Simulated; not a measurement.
# Pd3Ta, a composed functional: a self-consistent calculation at fixed positions

Program: an electronic-structure code (development build), plane waves with its own PAW datasets. The cell is strained, with displaced atoms. It was generated, and needn't be a real material.

## Input

Lengths are in Å, energies in eV and positions fractional. Keys for the starting density, mixing and convergence are left out.

```yaml
crystal:
  lattice:
    - [-0.016499, 3.772975, 0.016802]
    - [3.772814, -0.016499, -0.011247]
    - [1.88972, 1.860964, -3.880809]
  atoms:
    - { symbol: Pd, position: [0.822607, 0.274354, 0.527007] }
    - { symbol: Pd, position: [0.228329, 0.734392, 0.523502] }
    - { symbol: Ta, position: [0.960629, 0.942342, 0.056331] }
    - { symbol: Pd, position: [0.538826, 0.539363, 0.004778] }
kpoints:
  mp_grid: { grid: [5, 5, 5], shift: [0.5, 0.5, 0.5] }
magnetization:
  spin_polarized: false
scf:
  occupations: { method: gaussian, width: 0.0885 }
  lower_state_search: "off"
hamiltonian:
  pseudopotentials: { kind: paw }
  xc: { exchange: r2scan, correlation: pbe }
basis:
  ecutwfc: 500
```

## Result

- Free energy: -30897.8556 eV per cell, -7724.4639 eV per atom (its zero depends on the PAW datasets)
- Energy extrapolated to zero smearing: -30897.8516 eV per cell
- Valence electrons: 67
- k-points at the start of the run: 63
- Spin: not polarised

Electrons near each atom are the smooth valence density's integral over a sphere (radii in Å: Pd 1.40, Ta 1.40). The spheres may overlap, only waves up to 11 Å⁻¹ are summed, and the values aren't ionic charges.

| Atom | Electrons |
|---|---|
| Pd 1 | 17.99 |
| Pd 2 | 17.96 |
| Ta 3 | 11.54 |
| Pd 4 | 17.91 |

Long-wave Fourier components of the smooth valence density, as the integral over the cell of the density times exp(-iG·r), in electrons:

| h k l | d, Å | Re | Im |
|---|---|---|---|
| 0 0 1 | 3.883 | -5.58 | 1.01 |
| 1 0 0 | 3.405 | 2.22 | 3.76 |
| 0 1 1 | 3.401 | -1.38 | 2.95 |
| 0 1 0 | 3.386 | -8.57 | 5.88 |
| 1 0 1 | 3.382 | -12.2 | 5.10 |
| 1 -1 0 | 2.679 | -4.48 | 2.13 |
| 1 1 1 | 2.656 | -3.43 | 2.66 |
| 1 -1 -1 | 2.216 | 29.5 | 1.73 |
| 1 -1 1 | 2.195 | 27.9 | -6.81 |
| 1 1 0 | 2.195 | 25.9 | -4.52 |
| 1 1 2 | 2.190 | 24.5 | -12.1 |
| 1 0 -1 | 2.144 | -9.33 | 4.03 |
| 0 1 2 | 2.141 | -6.34 | 2.01 |
| 0 1 -1 | 2.129 | -3.19 | 4.60 |

This state isn't known to be the ground state.
